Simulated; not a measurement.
# CsCo2Cl6, a composed functional: a self-consistent calculation at fixed positions

Program: an electronic-structure code (development build), plane waves with its own PAW datasets. The cell is a crystal's, with a point defect. It was generated, and needn't be a real material.

## Input

Lengths are in Å, energies in eV and positions fractional. Keys for the starting density, mixing and convergence are left out.

```yaml
crystal:
  lattice:
    - [7.19595, -0.08411, -0.102754]
    - [-3.670816, 6.331263, 0.058795]
    - [-0.086056, 0.007174, 5.841835]
  atoms:
    - { symbol: Cs, position: [0.632538, 0.310063, 0.251756] }
    - { symbol: Co, position: [0.988748, 0.9974, 0.021958] }
    - { symbol: Co, position: [0.976135, 0.985805, 0.503254] }
    - { symbol: Cl, position: [0.157734, 0.855913, 0.254427] }
    - { symbol: Cl, position: [0.330722, 0.144757, 0.753273] }
    - { symbol: Cl, position: [0.155443, 0.308873, 0.241826] }
    - { symbol: Cl, position: [0.832652, 0.163325, 0.759203] }
    - { symbol: Cl, position: [0.70857, 0.834977, 0.264896] }
    - { symbol: Cl, position: [0.832468, 0.679308, 0.759724] }
kpoints:
  mp_grid: { grid: [3, 3, 3], shift: [0.5, 0.5, 0.0] }
magnetization:
  spin_polarized: false
scf:
  occupations: { method: fermi_dirac }
  lower_state_search: "off"
hamiltonian:
  pseudopotentials: { kind: paw }
  xc: { exchange: { b88: 0.81, rpbe: 0.19 }, correlation: lda }
total_charge: 2
basis:
  ecutwfc: 420
```

## Result

- Free energy: -22699.8702 eV per cell, -2522.2078 eV per atom (its zero depends on the PAW datasets)
- Energy extrapolated to zero smearing: -22699.7241 eV per cell
- Valence electrons: 83
- k-points at the start of the run: 14
- Spin: not polarised

Electrons near each atom are the smooth valence density's integral over a sphere (radii in Å: Cs 1.40, Co 1.39, Cl 1.28). The spheres may overlap, only waves up to 11 Å⁻¹ are summed, and the values aren't ionic charges.

| Atom | Electrons |
|---|---|
| Cs 1 | 6.67 |
| Co 2 | 16.24 |
| Co 3 | 16.25 |
| Cl 4 | 6.04 |
| Cl 5 | 5.99 |
| Cl 6 | 6.04 |
| Cl 7 | 6.00 |
| Cl 8 | 6.16 |
| Cl 9 | 6.02 |

Long-wave Fourier components of the smooth valence density, as its integral over the cell times exp(-iG·r), in electrons:

| h k l | d, Å | Re | Im |
|---|---|---|---|
| 1 -1 0 | 6.307 | 36.4 | -5.87 |
| 0 1 0 | 6.288 | 37.1 | -4.75 |
| 1 0 0 | 6.182 | 34.2 | 9.13 |
| 0 0 1 | 5.840 | 0.20 | -8.04 |
| 1 -1 -1 | 4.342 | -2.68 | 1.68 |
| 1 0 -1 | 4.297 | 4.15 | -1.22 |
| 0 1 1 | 4.283 | 1.90 | -1.94 |
| 0 1 -1 | 4.275 | -2.66 | -1.60 |
| 1 -1 1 | 4.230 | 2.33 | -1.93 |
| 1 0 1 | 4.195 | -3.21 | -1.43 |
| 1 -2 0 | 3.659 | 22.7 | -3.29 |
| 2 -1 0 | 3.596 | 22.5 | 7.52 |
| 1 1 0 | 3.586 | 21.9 | 5.49 |
| 2 -2 0 | 3.153 | 13.3 | 5.53 |

This state isn't known to be the ground state.
